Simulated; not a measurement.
# P2Li6, a composed functional: a self-consistent calculation at fixed positions

Program: an electronic-structure code (development build), plane waves with its own PAW datasets. The cell is a known structure type with other elements put in, at an estimated volume. It was generated, and needn't be a real material.

## Input

Lengths are in Å, energies in eV and positions fractional. Keys for the starting density, mixing and convergence are left out.

```yaml
crystal:
  lattice:
    - [2.157368, 3.736667, 0.0]
    - [-2.157368, 3.736667, 0.0]
    - [0.0, 0.0, 7.681351]
  atoms:
    - { symbol: P, position: [0.3333, 0.3334, 0.25] }
    - { symbol: P, position: [0.6666, 0.6667, 0.75] }
    - { symbol: Li, position: [0.0, 0.0, 0.25] }
    - { symbol: Li, position: [0.0, 0.0, 0.75] }
    - { symbol: Li, position: [0.3333, 0.3334, 0.597] }
    - { symbol: Li, position: [0.6666, 0.6667, 0.097] }
    - { symbol: Li, position: [0.3333, 0.3334, 0.903] }
    - { symbol: Li, position: [0.6667, 0.6667, 0.403] }
kpoints:
  mp_grid: { grid: [3, 3, 2], shift: [0, 0, 0] }
magnetization:
  spin_polarized: false
scf:
  occupations: { method: fermi_dirac, width: 0.1291 }
hamiltonian:
  pseudopotentials: { kind: paw }
  xc:
    exchange: hjs_pbesol
    correlation: pbesol
    exx: { coeff: 0.197, omega: 0.161 }
basis:
  ecutwfc: 420
```

## Result

The hybrid ran on the mesh above. Its free energy and density were then corrected to a 5×5×3 mesh, by adding the change that a PBEsol run showed between the two meshes.

- Free energy: -2714.7662 eV per cell, -339.3458 eV per atom (its zero depends on the PAW datasets)
- Valence electrons: 28
- k-points at the start of the run: 10
- Spin: not polarised

Electrons near each atom are the smooth valence density's integral over a sphere (radii in Å: P 1.39, Li 1.40). The spheres may overlap, only waves up to 11 Å⁻¹ are summed, and the values aren't ionic charges.

| Atom | Electrons |
|---|---|
| P 1 | 4.46 |
| P 2 | 4.46 |
| Li 3 | 2.88 |
| Li 4 | 2.88 |
| Li 5 | 2.71 |
| Li 6 | 2.71 |
| Li 7 | 2.71 |
| Li 8 | 2.71 |

Long-wave Fourier components of the smooth valence density, as its integral over the cell times exp(-iG·r), in electrons:

| h k l | d, Å | Re | Im |
|---|---|---|---|
| 0 0 2 | 3.841 | -7.14 | 0.00 |
| 0 1 0 | 3.737 | -2.80 | 0.00 |
| 1 0 0 | 3.737 | -2.80 | 0.00 |
| 1 1 0 | 3.737 | -2.80 | 0.00 |
| 0 1 1 | 3.360 | -0.11 | 0.00 |
| 0 1 -1 | 3.360 | 0.11 | 0.00 |
| 1 0 1 | 3.360 | -0.11 | 0.00 |
| 1 0 -1 | 3.360 | 0.11 | 0.00 |
| 1 1 1 | 3.360 | 0.11 | 0.00 |
| 1 1 -1 | 3.360 | -0.11 | 0.00 |
| 0 1 2 | 2.678 | -3.43 | 0.00 |
| 0 1 -2 | 2.678 | -3.43 | 0.00 |
| 1 0 2 | 2.678 | -3.43 | 0.00 |
| 1 0 -2 | 2.678 | -3.43 | 0.00 |

This state isn't known to be the ground state.
